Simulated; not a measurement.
# Si3Ni4Pr2, a composed functional: a self-consistent calculation at fixed positions

Program: an electronic-structure code (development build), plane waves with its own PAW datasets. The cell is a crystal's, with a point defect. It was generated, and needn't be a real material.

## Input

Lengths are in Å, energies in eV and positions fractional. Keys for the starting density, mixing and convergence are left out.

```yaml
crystal:
  lattice:
    - [-1.987999, 6.03527, 4.809682]
    - [4.014864, 0.015997, -0.003836]
    - [2.019993, 2.047725, -4.841597]
  atoms:
    - { symbol: Si, position: [0.689628, 0.378656, 0.942] }
    - { symbol: Si, position: [0.316521, 0.632877, 0.053664] }
    - { symbol: Si, position: [0.811801, 0.618457, 0.562646] }
    - { symbol: Ni, position: [0.118637, 0.750061, 0.621505] }
    - { symbol: Ni, position: [0.620632, 0.758322, 0.118662] }
    - { symbol: Ni, position: [0.372849, 0.266457, 0.863906] }
    - { symbol: Ni, position: [0.871862, 0.251963, 0.374932] }
    - { symbol: Pr, position: [0.99973, 0.997382, 0.996117] }
    - { symbol: Pr, position: [0.502387, 0.008476, 0.496335] }
kpoints:
  mp_grid: { grid: [3, 5, 4], shift: [0.0, 0.0, 0.0] }
magnetization:
  spin_polarized: false
scf:
  occupations: { method: fermi_dirac, width: 0.0102 }
  lower_state_search: standard
hamiltonian:
  pseudopotentials: { kind: paw }
  xc: { exchange: r2scan, correlation: pbesol }
basis:
  ecutwfc: 500
```

## Result

- Free energy: -39242.5337 eV per cell, -4360.2815 eV per atom (its zero depends on the PAW datasets)
- Energy extrapolated to zero smearing: -39242.5298 eV per cell
- Valence electrons: 110
- k-points at the start of the run: 31
- Spin: not polarised

Electrons near each atom are the smooth valence density's integral over a sphere (radii in Å: Si 1.40, Ni 1.38, Pr 1.40). The spheres may overlap, only waves up to 11 Å⁻¹ are summed, and the values aren't ionic charges.

| Atom | Electrons |
|---|---|
| Si 1 | 3.72 |
| Si 2 | 3.59 |
| Si 3 | 3.72 |
| Ni 4 | 17.52 |
| Ni 5 | 17.91 |
| Ni 6 | 17.70 |
| Ni 7 | 17.72 |
| Pr 8 | 10.39 |
| Pr 9 | 10.39 |

Long-wave Fourier components of the smooth valence density, as its integral over the cell times exp(-iG·r), in electrons:

| h k l | d, Å | Re | Im |
|---|---|---|---|
| 1 0 0 | 7.436 | -1.23 | 3.52 |
| 0 0 1 | 5.057 | 1.88 | 2.12 |
| 1 0 -1 | 4.832 | -46.4 | -2.60 |
| 1 0 1 | 3.739 | 10.4 | -0.99 |
| 2 0 0 | 3.718 | 11.7 | 1.17 |
| 1 -1 -1 | 3.710 | 11.0 | 1.07 |
| 0 1 0 | 3.705 | 9.58 | 1.03 |
| 0 1 1 | 3.549 | -0.51 | -1.42 |
| 1 -1 0 | 3.525 | -0.29 | -0.45 |
| 2 0 -1 | 3.476 | -1.02 | -1.48 |
| 1 1 0 | 3.140 | 1.48 | 1.45 |
| 2 -1 -1 | 3.130 | 1.07 | -0.83 |
| 1 1 1 | 2.860 | -40.2 | -0.91 |
| 2 -1 0 | 2.837 | -40.0 | -4.92 |

This state isn't known to be the ground state.
